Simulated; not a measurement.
# Au6Sn6K2, PBE: a self-consistent calculation at fixed positions

Program: an electronic-structure code (development build), plane waves with its own PAW datasets. The cell is strained, with displaced atoms. It was generated, and needn't be a real material.

## Input

Lengths are in Å, energies in eV and positions fractional. Keys for the starting density, mixing and convergence are left out.

```yaml
crystal:
  lattice:
    - [4.641468, -0.000133, 0.01435]
    - [-0.000218, 7.611878, 0.017112]
    - [0.02854, 0.020713, 9.214071]
  atoms:
    - { symbol: Au, position: [0.262036, 0.220814, 0.071744] }
    - { symbol: Au, position: [0.758283, 0.756377, 0.92806] }
    - { symbol: Au, position: [0.239548, 0.545603, 0.588143] }
    - { symbol: Au, position: [0.234824, 0.947186, 0.582715] }
    - { symbol: Au, position: [0.734391, 0.455705, 0.403031] }
    - { symbol: Au, position: [0.766703, 0.020284, 0.424959] }
    - { symbol: Sn, position: [0.220913, 0.266574, 0.388688] }
    - { symbol: Sn, position: [0.766941, 0.725294, 0.611774] }
    - { symbol: Sn, position: [0.239264, 0.565442, 0.88099] }
    - { symbol: Sn, position: [0.248827, 0.949699, 0.879421] }
    - { symbol: Sn, position: [0.746798, 0.478425, 0.119327] }
    - { symbol: Sn, position: [0.770525, 0.037132, 0.121357] }
    - { symbol: K, position: [0.251781, 0.747221, 0.248103] }
    - { symbol: K, position: [0.755993, 0.243079, 0.733434] }
kpoints:
  mp_grid: { grid: [4, 3, 2], shift: [0.5, 0.5, 0.0] }
magnetization:
  spin_polarized: false
scf:
  occupations: { method: fermi_dirac }
  lower_state_search: "off"
hamiltonian:
  pseudopotentials: { kind: paw }
  xc: pbe
basis:
  ecutwfc: 420
```

## Result

- Free energy: -118119.5408 eV per cell, -8437.1101 eV per atom (its zero depends on the PAW datasets)
- Energy extrapolated to zero smearing: -118119.4609 eV per cell
- Valence electrons: 216
- k-points at the start of the run: 12
- Spin: not polarised

Electrons near each atom are the smooth valence density's integral over a sphere (radii in Å: Au 1.40, Sn 1.40, K 1.40). The spheres may overlap, only waves up to 11 Å⁻¹ are summed, and the values aren't ionic charges.

| Atom | Electrons |
|---|---|
| Au 1 | 17.91 |
| Au 2 | 18.03 |
| Au 3 | 17.98 |
| Au 4 | 17.92 |
| Au 5 | 17.97 |
| Au 6 | 17.90 |
| Sn 7 | 12.25 |
| Sn 8 | 12.34 |
| Sn 9 | 12.32 |
| Sn 10 | 12.35 |
| Sn 11 | 12.27 |
| Sn 12 | 12.29 |
| K 13 | 7.90 |
| K 14 | 7.87 |

Long-wave Fourier components of the smooth valence density, as its integral over the cell times exp(-iG·r), in electrons:

| h k l | d, Å | Re | Im |
|---|---|---|---|
| 0 0 1 | 9.214 | -12.0 | -0.14 |
| 0 1 0 | 7.612 | 1.36 | 8.14 |
| 0 1 1 | 5.881 | -28.2 | 1.56 |
| 0 1 -1 | 5.855 | 36.0 | 0.57 |
| 1 0 0 | 4.641 | 7.46 | 0.00 |
| 0 0 2 | 4.607 | 40.7 | -1.69 |
| 1 0 1 | 4.155 | 16.0 | 0.95 |
| 1 0 -1 | 4.135 | -22.8 | -2.45 |
| 1 -1 0 | 3.963 | 13.9 | -3.80 |
| 1 1 0 | 3.963 | -6.73 | -0.45 |
| 0 1 2 | 3.949 | 3.39 | 0.44 |
| 0 1 -2 | 3.933 | 7.08 | 3.33 |
| 0 2 0 | 3.806 | 22.9 | -3.84 |
| 1 1 1 | 3.650 | -20.3 | -0.75 |

This state isn't known to be the ground state.
